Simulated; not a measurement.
# Sb2Ti2Cu, PBEsol with spin-orbit coupling: a self-consistent calculation at fixed positions

Program: an electronic-structure code (development build), plane waves with its own PAW datasets. The cell is a crystal's, with a point defect. It was generated, and needn't be a real material.

## Input

Lengths are in Å, energies in eV and positions fractional. Keys for the starting density, mixing and convergence are left out.

```yaml
crystal:
  lattice:
    - [3.836172, 0.027897, 0.054084]
    - [0.027897, 3.856095, 0.066594]
    - [0.119152, 0.146712, 8.425105]
  atoms:
    - { symbol: Sb, position: [0.547233, 0.996006, 0.595603] }
    - { symbol: Ti, position: [0.962011, 0.517451, 0.705994], spin: 1, spin_axis: [0.11065, 0.07667, -0.9909] }
    - { symbol: Ti, position: [0.54864, 0.0007, 0.303648], spin: 1, spin_axis: [-0.18544, -0.96759, -0.17142] }
    - { symbol: Sb, position: [0.495217, 0.47314, 0.984459] }
    - { symbol: Cu, position: [0.961656, 0.007806, 0.977718], spin: 1, spin_axis: [0.81928, 0.4675, 0.332] }
kpoints:
  mp_grid: { grid: [5, 5, 2], shift: [0.0, 0.0, 0.0] }
magnetization:
  noncollinear: true
  spin_orbit: true
scf:
  occupations: { method: fermi_dirac }
hamiltonian:
  pseudopotentials: { kind: paw_fr }
  xc: pbesol
basis:
  ecutwfc: 420
```

## Result

- Free energy: -24355.8327 eV per cell, -4871.1665 eV per atom (its zero depends on the PAW datasets)
- Energy extrapolated to zero smearing: -24355.7412 eV per cell
- Valence electrons: 73
- k-points at the start of the run: 50
- Spin: spinor wavefunctions
- Total spin moment of the cell: about (0.1, -0.1, -2.2) μB

Electrons near each atom are the smooth valence density's integral over a sphere (radii in Å: Sb 1.40, Ti 1.40, Cu 1.40). The spheres may overlap, only waves up to 11 Å⁻¹ are summed, and the values aren't ionic charges. The spin moments are the program's own, under a smooth weight round each atom that overlaps its neighbours', so an atom can show some of a neighbour's spin and they needn't add up to the total.

| Atom | Electrons | Spin moment (x, y, z), μB |
|---|---|---|
| Sb 1 | 13.40 | 0.00, 0.00, 0.00 |
| Ti 2 | 10.72 | 0.00, -0.01, -0.22 |
| Ti 3 | 10.59 | 0.04, -0.08, -1.19 |
| Sb 4 | 13.13 | 0.00, 0.00, 0.02 |
| Cu 5 | 18.47 | 0.00, 0.00, -0.02 |

Long-wave Fourier components of the smooth valence density, as its integral over the cell times exp(-iG·r), in electrons:

| h k l | d, Å | Re | Im |
|---|---|---|---|
| 0 0 1 | 8.419 | 13.8 | 12.0 |
| 0 0 2 | 4.209 | 16.1 | -2.85 |
| 0 1 0 | 3.854 | 16.2 | -1.40 |
| 1 0 0 | 3.835 | -5.07 | 11.3 |
| 0 1 1 | 3.551 | -4.14 | -11.4 |
| 1 0 1 | 3.527 | 11.6 | 10.2 |
| 0 1 -1 | 3.460 | -2.39 | 5.51 |
| 1 0 -1 | 3.454 | 15.0 | -10.8 |
| 0 1 2 | 2.893 | 10.2 | -0.31 |
| 1 0 2 | 2.875 | 2.35 | 2.98 |
| 0 0 3 | 2.806 | 33.4 | 15.1 |
| 1 0 -2 | 2.796 | 0.44 | -1.20 |
| 0 1 -2 | 2.795 | 7.90 | -4.94 |
| 1 1 0 | 2.737 | 0.62 | 7.67 |

This state isn't known to be the ground state.
